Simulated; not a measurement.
# Ti2F6, LDA +U: a self-consistent calculation at fixed positions

Program: an electronic-structure code (development build), plane waves with its own PAW datasets. The cell is a known structure type with other elements put in, at an estimated volume. It was generated, and needn't be a real material.

## Input

Lengths are in Å, energies in eV and positions fractional. Keys for the starting density, mixing and convergence are left out.

```yaml
crystal:
  lattice:
    - [0.0, 3.84745176, 3.84745176]
    - [3.84745176, 0.0, 3.84745176]
    - [3.84745176, 3.84745176, 0.0]
  symmetry: { detect: false, time_reversal: true }
  atoms:
    - { symbol: Ti, position: [0.0, 0.0, 0.0], spin: 1.0 }
    - { symbol: Ti, position: [0.5, 0.5, 0.5], spin: 1.0 }
    - { symbol: F, position: [0.75, 0.25, 0.25] }
    - { symbol: F, position: [0.25, 0.75, 0.75] }
    - { symbol: F, position: [0.25, 0.75, 0.25] }
    - { symbol: F, position: [0.75, 0.25, 0.75] }
    - { symbol: F, position: [0.25, 0.25, 0.75] }
    - { symbol: F, position: [0.75, 0.75, 0.25] }
kpoints:
  mp_grid: { grid: [4, 4, 4], shift: [0.0, 0.0, 0.0] }
magnetization:
  spin_polarized: true
scf:
  occupations: { method: fermi_dirac, width: 0.065 }
hamiltonian:
  pseudopotentials: { kind: paw }
  xc: lda
  hubbard:
    projectors: all-electron-ortho-atomic
    sites: [{ species: Ti, l: d, u_eff: 6.64 }]
basis:
  ecutwfc: 420
```

## Result

- Free energy: -9665.4290 eV per cell, -1208.1786 eV per atom (its zero depends on the PAW datasets)
- Energy extrapolated to zero smearing: -9665.4290 eV per cell
- Valence electrons: 66
- k-points at the start of the run: 36
- Spin: collinear
- Total spin moment of the cell: about 2.0 μB

Electrons near each atom are the smooth valence density's integral over a sphere (radii in Å: Ti 1.40, F 0.96). The spheres may overlap, only waves up to 11 Å⁻¹ are summed, and the values aren't ionic charges. The spin moments are the program's own, from other spheres that don't overlap.

| Atom | Electrons | Spin moment, μB |
|---|---|---|
| Ti 1 | 11.86 | 0.70 |
| Ti 2 | 11.86 | 0.70 |
| F 3 | 6.79 | 0.01 |
| F 4 | 6.79 | 0.01 |
| F 5 | 6.79 | 0.00 |
| F 6 | 6.79 | 0.00 |
| F 7 | 6.79 | 0.01 |
| F 8 | 6.79 | 0.01 |

Long-wave Fourier components of the smooth valence density, as its integral over the cell times exp(-iG·r), in electrons:

| h k l | d, Å | Re | Im |
|---|---|---|---|
| 0 0 1 | 4.443 | -0.02 | 0.00 |
| 0 1 0 | 4.443 | 0.03 | 0.00 |
| 1 0 0 | 4.443 | -0.02 | 0.00 |
| 1 1 1 | 4.443 | 0.02 | 0.00 |
| 0 1 1 | 3.848 | 28.7 | 0.00 |
| 1 0 1 | 3.848 | 28.8 | 0.00 |
| 1 1 0 | 3.848 | 28.7 | 0.00 |
| 0 1 -1 | 2.721 | 2.80 | 0.00 |
| 1 0 -1 | 2.721 | 2.64 | 0.00 |
| 1 1 2 | 2.721 | 2.81 | 0.00 |
| 1 -1 0 | 2.721 | 2.80 | 0.00 |
| 1 2 1 | 2.721 | 2.90 | 0.00 |
| 2 1 1 | 2.721 | 2.82 | 0.00 |
| 0 2 1 | 2.320 | 0.15 | 0.00 |

This state isn't known to be the ground state.
